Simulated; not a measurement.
# Mo2S6Ba2, PBE: a self-consistent calculation at fixed positions

Program: an electronic-structure code (development build), plane waves with its own PAW datasets. The cell is a known structure type with other elements put in, at an estimated volume. It was generated, and needn't be a real material.

## Input

Lengths are in Å, energies in eV and positions fractional. Keys for the starting density, mixing and convergence are left out.

```yaml
crystal:
  lattice:
    - [6.757223, 0.0, 0.0]
    - [-3.378611, 5.851929, 0.0]
    - [0.0, 0.0, 5.799049]
  atoms:
    - { symbol: Mo, position: [0.0, 0.0, 0.0] }
    - { symbol: Mo, position: [0.0, 0.0, 0.5] }
    - { symbol: S, position: [0.1655, 0.331, 0.25] }
    - { symbol: S, position: [0.8345, 0.1655, 0.75] }
    - { symbol: S, position: [0.669, 0.8345, 0.25] }
    - { symbol: S, position: [0.8345, 0.669, 0.75] }
    - { symbol: S, position: [0.1655, 0.8345, 0.25] }
    - { symbol: S, position: [0.331, 0.1655, 0.75] }
    - { symbol: Ba, position: [0.3333, 0.6667, 0.75] }
    - { symbol: Ba, position: [0.6666, 0.3333, 0.25] }
kpoints:
  mp_grid: { grid: [3, 3, 3], shift: [0.0, 0.0, 0.5] }
magnetization:
  spin_polarized: false
scf:
  occupations: { method: fermi_dirac }
  lower_state_search: "off"
hamiltonian:
  pseudopotentials: { kind: paw }
  xc: pbe
basis:
  ecutwfc: 420
```

## Result

- Free energy: -27235.2278 eV per cell, -2723.5228 eV per atom (its zero depends on the PAW datasets)
- Energy extrapolated to zero smearing: -27235.0557 eV per cell
- Valence electrons: 84
- k-points at the start of the run: 8
- Spin: not polarised

Electrons near each atom are the smooth valence density's integral over a sphere (radii in Å: Mo 1.40, S 1.32, Ba 1.40). The spheres may overlap, only waves up to 11 Å⁻¹ are summed, and the values aren't ionic charges.

| Atom | Electrons |
|---|---|
| Mo 1 | 12.83 |
| Mo 2 | 12.83 |
| S 3 | 5.43 |
| S 4 | 5.43 |
| S 5 | 5.43 |
| S 6 | 5.43 |
| S 7 | 5.43 |
| S 8 | 5.43 |
| Ba 9 | 7.30 |
| Ba 10 | 7.30 |

Long-wave Fourier components of the smooth valence density, as its integral over the cell times exp(-iG·r), in electrons:

| h k l | d, Å | Re | Im |
|---|---|---|---|
| 0 1 0 | 5.852 | 21.4 | 0.00 |
| 1 0 0 | 5.852 | 21.4 | 0.00 |
| 1 -1 0 | 5.852 | 21.4 | 0.00 |
| 0 1 1 | 4.119 | -2.48 | 0.00 |
| 0 1 -1 | 4.119 | 2.48 | 0.00 |
| 1 0 1 | 4.119 | 2.48 | 0.00 |
| 1 0 -1 | 4.119 | -2.48 | 0.00 |
| 1 -1 1 | 4.119 | -2.48 | 0.00 |
| 1 -1 -1 | 4.119 | 2.48 | 0.00 |
| 1 1 0 | 3.379 | 18.9 | 0.00 |
| 1 -2 0 | 3.379 | 18.9 | 0.00 |
| 2 -1 0 | 3.379 | 18.9 | 0.01 |
| 0 2 0 | 2.926 | 4.08 | 0.00 |
| 2 0 0 | 2.926 | 4.08 | 0.00 |

This state isn't known to be the ground state.
